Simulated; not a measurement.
# Se12Tl12B4, a composed functional: a self-consistent calculation at fixed positions

Program: an electronic-structure code (development build), plane waves with its own PAW datasets. The cell is a slab in vacuum. It was generated, and needn't be a real material.

## Input

Lengths are in Å, energies in eV and positions fractional. Keys for the starting density, mixing and convergence are left out.

```yaml
crystal:
  lattice:
    - [6.866875, 0.0, 0.0]
    - [0.05609, -10.16191, 0.0]
    - [0.0, 0.0, 27.00315559]
  atoms:
    - { symbol: Se, position: [0.428801, 0.243464, 0.34075503] }
    - { symbol: Se, position: [0.329978, 0.245576, 0.54831404] }
    - { symbol: Se, position: [0.465054, 0.75549, 0.46442724] }
    - { symbol: Se, position: [0.382662, 0.738705, 0.67209659] }
    - { symbol: Se, position: [0.101479, 0.085336, 0.45210569] }
    - { symbol: Se, position: [0.981906, 0.078887, 0.65774415] }
    - { symbol: Se, position: [0.809287, 0.578862, 0.35083617] }
    - { symbol: Se, position: [0.700523, 0.570046, 0.55913686] }
    - { symbol: Se, position: [0.809245, 0.921533, 0.35346278] }
    - { symbol: Se, position: [0.710237, 0.923371, 0.55969487] }
    - { symbol: Se, position: [0.085553, 0.41067, 0.45396618] }
    - { symbol: Se, position: [0.98659, 0.420787, 0.66175705] }
    - { symbol: Tl, position: [0.306979, 0.551855, 0.34718782] }
    - { symbol: Tl, position: [0.203929, 0.556814, 0.55127378] }
    - { symbol: Tl, position: [0.580381, 0.062925, 0.45859505] }
    - { symbol: Tl, position: [0.485154, 0.052049, 0.66007046] }
    - { symbol: Tl, position: [0.570073, 0.440342, 0.45759706] }
    - { symbol: Tl, position: [0.488941, 0.433543, 0.65947404] }
    - { symbol: Tl, position: [0.313402, 0.950644, 0.35234188] }
    - { symbol: Tl, position: [0.210387, 0.942498, 0.55166068] }
    - { symbol: Tl, position: [0.953459, 0.26238, 0.36246981] }
    - { symbol: Tl, position: [0.839935, 0.25091, 0.56634206] }
    - { symbol: Tl, position: [0.945952, 0.748834, 0.44362943] }
    - { symbol: Tl, position: [0.848803, 0.75303, 0.64554901] }
    - { symbol: B, position: [0.168351, 0.243915, 0.48166469] }
    - { symbol: B, position: [0.064664, 0.261243, 0.68522198] }
    - { symbol: B, position: [0.736314, 0.737935, 0.31477803] }
    - { symbol: B, position: [0.627321, 0.743755, 0.53062473] }
kpoints:
  mp_grid: { grid: [3, 2, 1], shift: [0.5, 0.0, 0.0] }
magnetization:
  spin_polarized: false
scf:
  occupations: { method: fermi_dirac }
  lower_state_search: "off"
hamiltonian:
  pseudopotentials: { kind: paw }
  xc:
    exchange: { pbe: { weight: 1.0, kappa: 1.222, mu: 0.2508 } }
    correlation: lda
efield:
  axis: 3
  dipole_correction: true
basis:
  ecutwfc: 420
```

## Result

- Free energy: -206253.2779 eV per cell, -7366.1885 eV per atom (its zero depends on the PAW datasets)
- Energy extrapolated to zero smearing: -206253.1217 eV per cell
- Valence electrons: 360
- k-points at the start of the run: 4
- Spin: not polarised

Electrons near each atom are the smooth valence density's integral over a sphere (radii in Å: Se 1.40, Tl 1.40, B 1.15). The spheres may overlap, only waves up to 11 Å⁻¹ are summed, and the values aren't ionic charges.

| Atom | Electrons |
|---|---|
| Se 1 | 14.83 |
| Se 2 | 15.07 |
| Se 3 | 15.06 |
| Se 4 | 14.81 |
| Se 5 | 15.30 |
| Se 6 | 15.00 |
| Se 7 | 15.11 |
| Se 8 | 15.17 |
| Se 9 | 14.93 |
| Se 10 | 15.11 |
| Se 11 | 15.23 |
| Se 12 | 15.22 |
| Tl 13 | 11.13 |
| Tl 14 | 11.19 |
| Tl 15 | 11.20 |
| Tl 16 | 11.14 |
| Tl 17 | 11.19 |
| Tl 18 | 11.15 |
| Tl 19 | 11.15 |
| Tl 20 | 11.20 |
| Tl 21 | 11.18 |
| Tl 22 | 11.17 |
| Tl 23 | 11.18 |
| Tl 24 | 11.19 |
| B 25 | 3.06 |
| B 26 | 2.74 |
| B 27 | 2.46 |
| B 28 | 2.73 |

Long-wave Fourier components of the smooth valence density, as the integral over the cell of the density times exp(-iG·r), in electrons:

| h k l | d, Å | Re | Im |
|---|---|---|---|
| 0 0 1 | 27.003 | -269 | 9.30 |
| 0 0 2 | 13.502 | 75.9 | -5.79 |
| 0 1 0 | 10.162 | -0.38 | -4.19 |
| 0 1 1 | 9.511 | -2.28 | 3.38 |
| 0 1 -1 | 9.511 | 0.70 | 4.03 |
| 0 0 3 | 9.001 | 63.2 | -5.47 |
| 0 1 2 | 8.119 | 3.97 | -1.68 |
| 0 1 -2 | 8.119 | 0.94 | -2.65 |
| 1 0 0 | 6.867 | 1.28 | 2.44 |
| 0 0 4 | 6.751 | -61.9 | 7.71 |
| 0 1 3 | 6.738 | -1.21 | -0.60 |
| 0 1 -3 | 6.738 | -1.94 | 0.55 |
| 1 0 1 | 6.655 | -0.18 | 0.11 |
| 1 0 -1 | 6.655 | -1.80 | -2.64 |

This state isn't known to be the ground state.
